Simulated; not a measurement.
# O7S2Cd2, PBE: a self-consistent calculation at fixed positions

Program: an electronic-structure code (development build), plane waves with its own PAW datasets. The cell is a crystal's, with a point defect. It was generated, and needn't be a real material.

## Input

Lengths are in Å, energies in eV and positions fractional. Keys for the starting density, mixing and convergence are left out.

```yaml
crystal:
  lattice:
    - [4.697088, 0.020045, -0.039771]
    - [0.020134, 4.701719, -0.002947]
    - [-0.055513, -0.004096, 6.544835]
  atoms:
    - { symbol: O, position: [0.369787, 0.680499, 0.002085] }
    - { symbol: O, position: [0.669595, 0.148849, 0.503304] }
    - { symbol: S, position: [0.681115, 0.706995, 0.99456] }
    - { symbol: S, position: [0.305579, 0.239586, 0.49534] }
    - { symbol: O, position: [0.695198, 0.051934, 0.986451] }
    - { symbol: O, position: [0.312438, 0.539293, 0.517716] }
    - { symbol: Cd, position: [0.135594, 0.248592, 0.011056] }
    - { symbol: Cd, position: [0.857748, 0.746602, 0.490578] }
    - { symbol: O, position: [0.810444, 0.570548, 0.188044] }
    - { symbol: O, position: [0.813765, 0.575759, 0.803899] }
    - { symbol: O, position: [0.188572, 0.07522, 0.3102] }
kpoints:
  mp_grid: { grid: [4, 4, 3], shift: [0.5, 0.5, 0.0] }
magnetization:
  spin_polarized: false
scf:
  occupations: { method: fermi_dirac }
  lower_state_search: "off"
hamiltonian:
  pseudopotentials: { kind: paw }
  xc: pbe
total_charge: 2
basis:
  ecutwfc: 420
```

## Result

- Free energy: -22292.1960 eV per cell, -2026.5633 eV per atom (its zero depends on the PAW datasets)
- Energy extrapolated to zero smearing: -22292.0860 eV per cell
- Valence electrons: 92
- k-points at the start of the run: 24
- Spin: not polarised

Electrons near each atom are the smooth valence density's integral over a sphere (radii in Å: O 0.95, S 1.32, Cd 1.40). The spheres may overlap, only waves up to 11 Å⁻¹ are summed, and the values aren't ionic charges.

| Atom | Electrons |
|---|---|
| O 1 | 5.85 |
| O 2 | 5.51 |
| S 3 | 8.95 |
| S 4 | 7.73 |
| O 5 | 5.62 |
| O 6 | 5.88 |
| Cd 7 | 18.43 |
| Cd 8 | 18.60 |
| O 9 | 5.80 |
| O 10 | 5.78 |
| O 11 | 5.75 |

Long-wave Fourier components of the smooth valence density, as its integral over the cell times exp(-iG·r), in electrons:

| h k l | d, Å | Re | Im |
|---|---|---|---|
| 0 0 1 | 6.544 | 1.99 | -6.28 |
| 0 1 0 | 4.702 | -5.00 | 2.35 |
| 1 0 0 | 4.697 | 14.2 | 6.21 |
| 1 0 -1 | 3.847 | 4.76 | -8.04 |
| 0 1 -1 | 3.820 | 1.46 | -11.9 |
| 0 1 1 | 3.816 | -3.49 | -20.3 |
| 1 0 1 | 3.785 | -4.50 | -14.6 |
| 1 1 0 | 3.337 | -24.8 | -1.32 |
| 1 -1 0 | 3.309 | 22.1 | 0.38 |
| 0 0 2 | 3.272 | 41.1 | 2.26 |
| 1 1 -1 | 2.988 | 3.77 | -25.8 |
| 1 -1 -1 | 2.966 | 1.51 | 23.6 |
| 1 1 1 | 2.958 | -6.48 | -22.1 |
| 1 -1 1 | 2.939 | -4.93 | 14.4 |

This state isn't known to be the ground state.
